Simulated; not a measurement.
# Ir4Er2, PBE +U: a self-consistent calculation at fixed positions

Program: an electronic-structure code (development build), plane waves with its own PAW datasets. The cell matches entry 1524078 of the Crystallography Open Database, at 1.029 times its volume per atom.

## Input

Lengths are in Å, energies in eV and positions fractional. Keys for the starting density, mixing and convergence are left out.

```yaml
crystal:
  lattice:
    - [0.0, 3.78018864, 3.78018864]
    - [3.78018864, 0.0, 3.78018864]
    - [3.78018864, 3.78018864, 0.0]
  atoms:
    - { symbol: Ir, position: [0.625, 0.625, 0.625], spin: 1.0 }
    - { symbol: Ir, position: [0.125, 0.625, 0.625], spin: 1.0 }
    - { symbol: Ir, position: [0.625, 0.625, 0.125], spin: 1.0 }
    - { symbol: Ir, position: [0.625, 0.125, 0.625], spin: 1.0 }
    - { symbol: Er, position: [0.0, 0.0, 0.0], spin: 3.0 }
    - { symbol: Er, position: [0.25, 0.25, 0.25], spin: 3.0 }
kpoints:
  mp_grid: { grid: [4, 4, 4], shift: [0.0, 0.0, 0.0] }
magnetization:
  spin_polarized: true
scf:
  occupations: { method: gaussian, width: 0.0111 }
hamiltonian:
  pseudopotentials: { kind: paw }
  xc: pbe
  hubbard:
    projectors: all-electron-ortho-atomic
    sites:
      - { species: Er, l: f, u_eff: 2.21 }
      - { species: Ir, l: d, u_eff: 1.76 }
basis:
  ecutwfc: 420
```

## Result

- Free energy: -71913.6499 eV per cell, -11985.6083 eV per atom (its zero depends on the PAW datasets)
- Energy extrapolated to zero smearing: -71913.6497 eV per cell
- Valence electrons: 112
- k-points at the start of the run: 36 (the crystal's symmetry wasn't imposed)
- Spin: collinear
- Total spin moment of the cell: about 5.6 μB

Electrons near each atom are the smooth valence density's integral over a sphere (radii in Å: Ir 1.40, Er 1.40). The spheres may overlap, only waves up to 11 Å⁻¹ are summed, and the values aren't ionic charges. The spin moments are the program's own, from other spheres that don't overlap.

| Atom | Electrons | Spin moment, μB |
|---|---|---|
| Ir 1 | 16.15 | -0.04 |
| Ir 2 | 16.16 | -0.04 |
| Ir 3 | 16.16 | -0.04 |
| Ir 4 | 16.16 | -0.04 |
| Er 5 | 19.91 | 2.85 |
| Er 6 | 19.91 | 2.85 |

Long-wave Fourier components of the smooth valence density, as its integral over the cell times exp(-iG·r), in electrons:

| h k l | d, Å | Re | Im |
|---|---|---|---|
| 0 0 1 | 4.365 | -1.00 | 1.00 |
| 0 1 0 | 4.365 | -1.00 | 1.00 |
| 1 0 0 | 4.365 | -1.00 | 1.00 |
| 1 1 1 | 4.365 | -1.00 | -1.00 |
| 0 1 -1 | 2.673 | 26.4 | 0.00 |
| 1 0 -1 | 2.673 | 26.4 | 0.00 |
| 1 1 2 | 2.673 | 26.4 | 0.00 |
| 1 2 1 | 2.673 | 26.4 | 0.00 |
| 1 -1 0 | 2.673 | 26.4 | 0.00 |
| 2 1 1 | 2.673 | 26.4 | 0.00 |
| 0 1 2 | 2.280 | 21.7 | 21.7 |
| 0 2 1 | 2.280 | 21.7 | 21.7 |
| 1 0 2 | 2.280 | 21.7 | 21.7 |
| 1 1 -1 | 2.280 | 21.7 | -21.7 |

This state isn't known to be the ground state. An open f shell has many self-consistent states, and a run often ends in a higher one.
